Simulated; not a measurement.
# O6Ge2Au2, a composed functional: a self-consistent calculation at fixed positions

Program: an electronic-structure code (development build), plane waves with its own PAW datasets. The cell is a known structure type with other elements put in, at an estimated volume, with no exact symmetry. It was generated, and needn't be a real material.

## Input

Lengths are in Å, energies in eV and positions fractional. Keys for the starting density, mixing and convergence are left out.

```yaml
crystal:
  lattice:
    - [5.44210515, -0.15277473, -0.1178444]
    - [-2.85335938, 4.67026308, 0.06483205]
    - [-0.02403418, -3.05608177, 4.97102464]
  atoms:
    - { symbol: O, position: [0.556971, 0.476625, 0.794755] }
    - { symbol: O, position: [0.281604, 0.791181, 0.733102] }
    - { symbol: O, position: [0.97183, 0.252856, 0.791873] }
    - { symbol: O, position: [0.395931, 0.483758, 0.196715] }
    - { symbol: O, position: [0.670424, 0.121896, 0.189962] }
    - { symbol: O, position: [0.084558, 0.761013, 0.17452] }
    - { symbol: Ge, position: [0.398931, 0.707828, 0.03937] }
    - { symbol: Ge, position: [0.610478, 0.287636, 0.984157] }
    - { symbol: Au, position: [0.118722, 0.24278, 0.400096] }
    - { symbol: Au, position: [0.850678, 0.73608, 0.605571] }
kpoints:
  mp_grid: { grid: [4, 5, 4], shift: [0.0, 0.0, 0.0] }
magnetization:
  spin_polarized: false
scf:
  occupations: { method: tetrahedron }
  lower_state_search: "off"
hamiltonian:
  pseudopotentials: { kind: paw }
  xc:
    exchange: { pbe: { weight: 1.0, kappa: 0.762, mu: 0.1628 } }
    correlation: lda
basis:
  ecutwfc: 420
```

## Result

- Free energy: -38317.3372 eV per cell, -3831.7337 eV per atom (its zero depends on the PAW datasets)
- Valence electrons: 102
- k-points at the start of the run: 42
- Spin: not polarised

Electrons near each atom are the smooth valence density's integral over a sphere (radii in Å: O 0.95, Ge 1.40, Au 1.40). The spheres may overlap, only waves up to 11 Å⁻¹ are summed, and the values aren't ionic charges.

| Atom | Electrons |
|---|---|
| O 1 | 5.67 |
| O 2 | 5.60 |
| O 3 | 5.54 |
| O 4 | 5.70 |
| O 5 | 5.88 |
| O 6 | 5.56 |
| Ge 7 | 14.52 |
| Ge 8 | 13.37 |
| Au 9 | 17.66 |
| Au 10 | 17.66 |

Long-wave Fourier components of the smooth valence density, as its integral over the cell times exp(-iG·r), in electrons:

| h k l | d, Å | Re | Im |
|---|---|---|---|
| 0 0 1 | 4.971 | 6.57 | -0.35 |
| 1 -1 0 | 4.618 | 8.40 | 2.95 |
| 0 1 -1 | 4.385 | 5.76 | 2.15 |
| 1 0 0 | 4.318 | -0.89 | -1.22 |
| 1 -1 1 | 3.963 | -12.2 | 1.33 |
| 1 0 -1 | 3.957 | -18.1 | -1.62 |
| 0 1 0 | 3.909 | -10.7 | 0.07 |
| 1 -1 -1 | 3.001 | -31.7 | -2.04 |
| 0 1 -2 | 2.893 | -33.1 | -1.33 |
| 1 0 1 | 2.836 | -36.7 | 1.76 |
| 1 -2 1 | 2.732 | 25.2 | -1.90 |
| 2 -1 0 | 2.716 | 29.1 | 2.35 |
| 1 1 -1 | 2.603 | 23.3 | 5.24 |
| 1 0 -2 | 2.540 | -14.6 | -0.69 |

This state isn't known to be the ground state.
